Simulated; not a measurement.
# PO4Ge2, r2SCAN0: a self-consistent calculation at fixed positions

Program: an electronic-structure code (development build), plane waves with its own PAW datasets. The cell is a known structure type with other elements put in, then strained and with its atoms displaced. It was generated, and needn't be a real material.

## Input

Lengths are in Å, energies in eV and positions fractional. Keys for the starting density, mixing and convergence are left out.

```yaml
crystal:
  lattice:
    - [-0.075182, 3.567354, -0.095315]
    - [3.558517, -0.075182, 0.046415]
    - [1.666687, 1.900061, -5.862044]
  atoms:
    - { symbol: P, position: [0.000438, 0.992107, 0.000463] }
    - { symbol: O, position: [0.50202, 0.004975, 0.999726] }
    - { symbol: O, position: [0.002396, 0.498717, 0.999878] }
    - { symbol: O, position: [0.146128, 0.149674, 0.706699] }
    - { symbol: O, position: [0.854002, 0.853926, 0.292401] }
    - { symbol: Ge, position: [0.354841, 0.347913, 0.29403] }
    - { symbol: Ge, position: [0.649065, 0.638173, 0.709397] }
kpoints:
  mp_grid: { grid: [4, 4, 2], shift: [0, 0, 0] }
magnetization:
  spin_polarized: false
scf:
  occupations: { method: gaussian, width: 0.2964 }
hamiltonian:
  pseudopotentials: { kind: paw }
  xc: r2scan0
basis:
  ecutwfc: 500
```

## Result

The hybrid ran on the mesh above. Its free energy and density were then corrected to a 5×5×3 mesh, by adding the change that an r2SCAN run showed between the two meshes.

- Free energy: -11629.3049 eV per cell, -1661.3293 eV per atom (its zero depends on the PAW datasets)
- Valence electrons: 57
- k-points at the start of the run: 20
- Spin: not polarised

Electrons near each atom are the smooth valence density's integral over a sphere (radii in Å: P 1.39, O 0.95, Ge 1.40). The spheres may overlap, only waves up to 11 Å⁻¹ are summed, and the values aren't ionic charges.

| Atom | Electrons |
|---|---|
| P 1 | 7.70 |
| O 2 | 5.91 |
| O 3 | 5.92 |
| O 4 | 5.77 |
| O 5 | 5.78 |
| Ge 6 | 12.42 |
| Ge 7 | 12.42 |

Long-wave Fourier components of the smooth valence density, as its integral over the cell times exp(-iG·r), in electrons:

| h k l | d, Å | Re | Im |
|---|---|---|---|
| 0 0 1 | 5.830 | 5.23 | 0.06 |
| 1 0 1 | 3.457 | -4.74 | 0.27 |
| 0 1 0 | 3.424 | -4.78 | -0.69 |
| 0 1 1 | 3.378 | -4.43 | -0.54 |
| 1 0 0 | 3.357 | -4.48 | 0.13 |
| 0 0 2 | 2.915 | -13.7 | 0.32 |
| 1 0 2 | 2.697 | 9.94 | -0.62 |
| 0 1 -1 | 2.656 | 9.79 | 0.88 |
| 0 1 2 | 2.592 | 9.77 | 0.29 |
| 1 -1 0 | 2.570 | 18.4 | -0.91 |
| 1 0 -1 | 2.560 | 9.68 | -0.01 |
| 1 1 1 | 2.466 | 17.9 | 0.50 |
| 1 -1 1 | 2.401 | -13.1 | 0.21 |
| 1 -1 -1 | 2.305 | -12.9 | 0.18 |

This state isn't known to be the ground state.
